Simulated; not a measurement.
# Rh2Se2, r2SCAN: a self-consistent calculation at fixed positions

Program: an electronic-structure code (development build), plane waves with its own PAW datasets. The cell is a known structure type with other elements put in, then strained and with its atoms displaced. It was generated, and needn't be a real material.

## Input

Lengths are in Å, energies in eV and positions fractional. Keys for the starting density, mixing and convergence are left out.

```yaml
crystal:
  lattice:
    - [1.863338, 3.113762, 0.013854]
    - [-1.913376, 3.142651, -0.099578]
    - [0.160908, -0.070207, 5.347343]
  atoms:
    - { symbol: Rh, position: [0.04243, 0.001987, 0.011377] }
    - { symbol: Rh, position: [0.095967, 0.011918, 0.496203] }
    - { symbol: Se, position: [0.346514, 0.2662, 0.268394] }
    - { symbol: Se, position: [0.682098, 0.670151, 0.763912] }
kpoints:
  mp_grid: { grid: [6, 6, 4], shift: [0.5, 0.5, 0.0] }
magnetization:
  spin_polarized: false
scf:
  occupations: { method: fermi_dirac }
  lower_state_search: "off"
hamiltonian:
  pseudopotentials: { kind: paw }
  xc: r2scan
basis:
  ecutwfc: 500
```

## Result

- Free energy: -23786.0661 eV per cell, -5946.5165 eV per atom (its zero depends on the PAW datasets)
- Energy extrapolated to zero smearing: -23786.0259 eV per cell
- Valence electrons: 66
- k-points at the start of the run: 72
- Spin: not polarised

Electrons near each atom are the smooth valence density's integral over a sphere (radii in Å: Rh 1.40, Se 1.40). The spheres may overlap, only waves up to 11 Å⁻¹ are summed, and the values aren't ionic charges.

| Atom | Electrons |
|---|---|
| Rh 1 | 16.70 |
| Rh 2 | 16.93 |
| Se 3 | 16.03 |
| Se 4 | 15.40 |

Long-wave Fourier components of the smooth valence density, as its integral over the cell times exp(-iG·r), in electrons:

| h k l | d, Å | Re | Im |
|---|---|---|---|
| 0 0 1 | 5.339 | -0.40 | -1.35 |
| 0 1 0 | 3.250 | 16.2 | -2.37 |
| 1 0 0 | 3.209 | 9.10 | -8.45 |
| 1 1 0 | 3.127 | 4.16 | -11.8 |
| 0 1 -1 | 2.860 | 19.3 | 7.67 |
| 1 0 1 | 2.797 | -16.4 | 5.55 |
| 1 1 -1 | 2.730 | -12.2 | 1.33 |
| 1 0 -1 | 2.706 | 19.4 | 4.11 |
| 0 1 1 | 2.699 | -19.1 | -2.23 |
| 0 0 2 | 2.669 | -0.34 | 3.15 |
| 1 1 1 | 2.668 | 16.2 | 2.69 |
| 0 1 -2 | 2.132 | 18.8 | 1.76 |
| 1 0 2 | 2.091 | 20.7 | -9.11 |
| 1 1 -2 | 2.057 | 22.9 | -2.26 |

This state isn't known to be the ground state.
